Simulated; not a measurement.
# Pr2Fe2O2As2, PBE: a self-consistent calculation at fixed positions

Program: an electronic-structure code (development build), plane waves with its own PAW datasets. The cell is disordered. It was generated, and needn't be a real material.

## Input

Lengths are in Å, energies in eV and positions fractional. Keys for the starting density, mixing and convergence are left out.

```yaml
crystal:
  lattice:
    - [5.110631, 0.002582, -0.166372]
    - [0.070797, 5.831757, -0.437278]
    - [0.081106, 0.206597, 4.88554]
  atoms:
    - { symbol: Pr, position: [0.438857, 0.823019, 0.792622] }
    - { symbol: Pr, position: [0.01009, 0.168031, 0.135489] }
    - { symbol: Fe, position: [0.800229, 0.431178, 0.678951] }
    - { symbol: Fe, position: [0.308963, 0.579675, 0.277544] }
    - { symbol: O, position: [0.733598, 0.087883, 0.548027] }
    - { symbol: O, position: [0.524369, 0.360643, 0.99441] }
    - { symbol: As, position: [0.349541, 0.284176, 0.617789] }
    - { symbol: As, position: [0.882789, 0.758029, 0.40358] }
kpoints:
  mp_grid: { grid: [4, 3, 4], shift: [0.5, 0.0, 0.5] }
magnetization:
  spin_polarized: false
scf:
  occupations: { method: fermi_dirac }
  lower_state_search: "off"
hamiltonian:
  pseudopotentials: { kind: paw }
  xc: pbe
basis:
  ecutwfc: 420
```

## Result

- Free energy: -33675.4894 eV per cell, -4209.4362 eV per atom (its zero depends on the PAW datasets)
- Energy extrapolated to zero smearing: -33675.0430 eV per cell
- Valence electrons: 100
- k-points at the start of the run: 24
- Spin: not polarised

Electrons near each atom are the smooth valence density's integral over a sphere (radii in Å: Pr 1.40, Fe 1.40, O 0.95, As 1.40). The spheres may overlap, only waves up to 11 Å⁻¹ are summed, and the values aren't ionic charges.

| Atom | Electrons |
|---|---|
| Pr 1 | 10.49 |
| Pr 2 | 10.47 |
| Fe 3 | 15.66 |
| Fe 4 | 15.61 |
| O 5 | 5.57 |
| O 6 | 5.54 |
| As 7 | 14.23 |
| As 8 | 14.13 |

Long-wave Fourier components of the smooth valence density, as its integral over the cell times exp(-iG·r), in electrons:

| h k l | d, Å | Re | Im |
|---|---|---|---|
| 0 1 0 | 5.845 | -17.6 | -5.64 |
| 1 0 0 | 5.112 | -3.90 | 0.55 |
| 0 0 1 | 4.887 | -19.6 | 3.77 |
| 1 1 0 | 3.876 | 4.93 | 6.42 |
| 1 -1 0 | 3.821 | 6.23 | 1.52 |
| 0 1 -1 | 3.810 | -10.3 | -3.88 |
| 0 1 1 | 3.691 | 18.8 | -3.47 |
| 1 0 -1 | 3.560 | 6.95 | 5.41 |
| 1 0 1 | 3.506 | -15.3 | -19.9 |
| 1 1 -1 | 3.087 | -6.43 | -4.09 |
| 1 -1 1 | 3.024 | 13.2 | -3.11 |
| 1 -1 -1 | 2.996 | -19.7 | 17.8 |
| 1 1 1 | 2.989 | 28.3 | -23.8 |
| 0 2 0 | 2.922 | -10.3 | 4.13 |

This state isn't known to be the ground state.
